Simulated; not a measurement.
# SrF6Cs2Tl, a composed functional: a self-consistent calculation at fixed positions

Program: an electronic-structure code (development build), plane waves with its own PAW datasets. The cell is a known structure type with other elements put in, then strained and with its atoms displaced. It was generated, and needn't be a real material.

## Input

Lengths are in Å, energies in eV and positions fractional. Keys for the starting density, mixing and convergence are left out.

```yaml
crystal:
  lattice:
    - [0.012664, 4.797684, 4.747466]
    - [4.768303, -0.009945, 4.770075]
    - [4.746284, 4.798274, 0.012074]
  atoms:
    - { symbol: Sr, position: [0.000223, 0.990426, 0.000888] }
    - { symbol: F, position: [0.785161, 0.215515, 0.19642] }
    - { symbol: F, position: [0.205724, 0.791435, 0.211642] }
    - { symbol: F, position: [0.216332, 0.787152, 0.783081] }
    - { symbol: F, position: [0.788775, 0.210306, 0.779505] }
    - { symbol: F, position: [0.208817, 0.212192, 0.792165] }
    - { symbol: F, position: [0.789777, 0.781505, 0.223369] }
    - { symbol: Cs, position: [0.24275, 0.239177, 0.259633] }
    - { symbol: Cs, position: [0.759256, 0.732973, 0.751211] }
    - { symbol: Tl, position: [0.500428, 0.502453, 0.502146] }
kpoints:
  mp_grid: { grid: [2, 2, 2], shift: [0, 0, 0] }
magnetization:
  spin_polarized: false
scf:
  occupations: { method: fermi_dirac }
hamiltonian:
  pseudopotentials: { kind: paw }
  xc:
    exchange: pbe
    correlation: pbe
    exx: { coeff: 0.497, omega: 0.204 }
basis:
  ecutwfc: 420
```

## Result

The hybrid ran on the mesh above. Its free energy and density were then corrected to a 4×3×4 mesh, by adding the change that a PBE run showed between the two meshes.

- Free energy: -31214.1110 eV per cell, -3121.4111 eV per atom (its zero depends on the PAW datasets)
- Valence electrons: 83
- k-points at the start of the run: 8
- Spin: not polarised

Electrons near each atom are the smooth valence density's integral over a sphere (radii in Å: Sr 1.40, F 0.96, Cs 1.40, Tl 1.40). The spheres may overlap, only waves up to 11 Å⁻¹ are summed, and the values aren't ionic charges.

| Atom | Electrons |
|---|---|
| Sr 1 | 9.22 |
| F 2 | 6.78 |
| F 3 | 6.79 |
| F 4 | 6.78 |
| F 5 | 6.76 |
| F 6 | 6.77 |
| F 7 | 6.79 |
| Cs 8 | 6.69 |
| Cs 9 | 6.69 |
| Tl 10 | 10.90 |

Long-wave Fourier components of the smooth valence density, as its integral over the cell times exp(-iG·r), in electrons:

| h k l | d, Å | Re | Im |
|---|---|---|---|
| 0 1 0 | 5.527 | 6.38 | 0.58 |
| 1 1 1 | 5.512 | 7.32 | 0.92 |
| 0 0 1 | 5.493 | 6.34 | 0.28 |
| 1 0 0 | 5.492 | 7.71 | 0.07 |
| 1 0 1 | 4.803 | 20.1 | -0.07 |
| 1 1 0 | 4.753 | 20.1 | -0.97 |
| 0 1 1 | 4.751 | 20.3 | -1.22 |
| 0 1 -1 | 3.382 | 11.0 | -0.02 |
| 1 -1 0 | 3.381 | 11.3 | -1.39 |
| 2 1 1 | 3.375 | 11.4 | 0.49 |
| 1 1 2 | 3.374 | 11.5 | -2.75 |
| 1 2 1 | 3.372 | 11.3 | 1.26 |
| 1 0 -1 | 3.348 | 11.2 | 0.33 |
| 1 -1 1 | 2.896 | -5.39 | -0.70 |

This state isn't known to be the ground state.
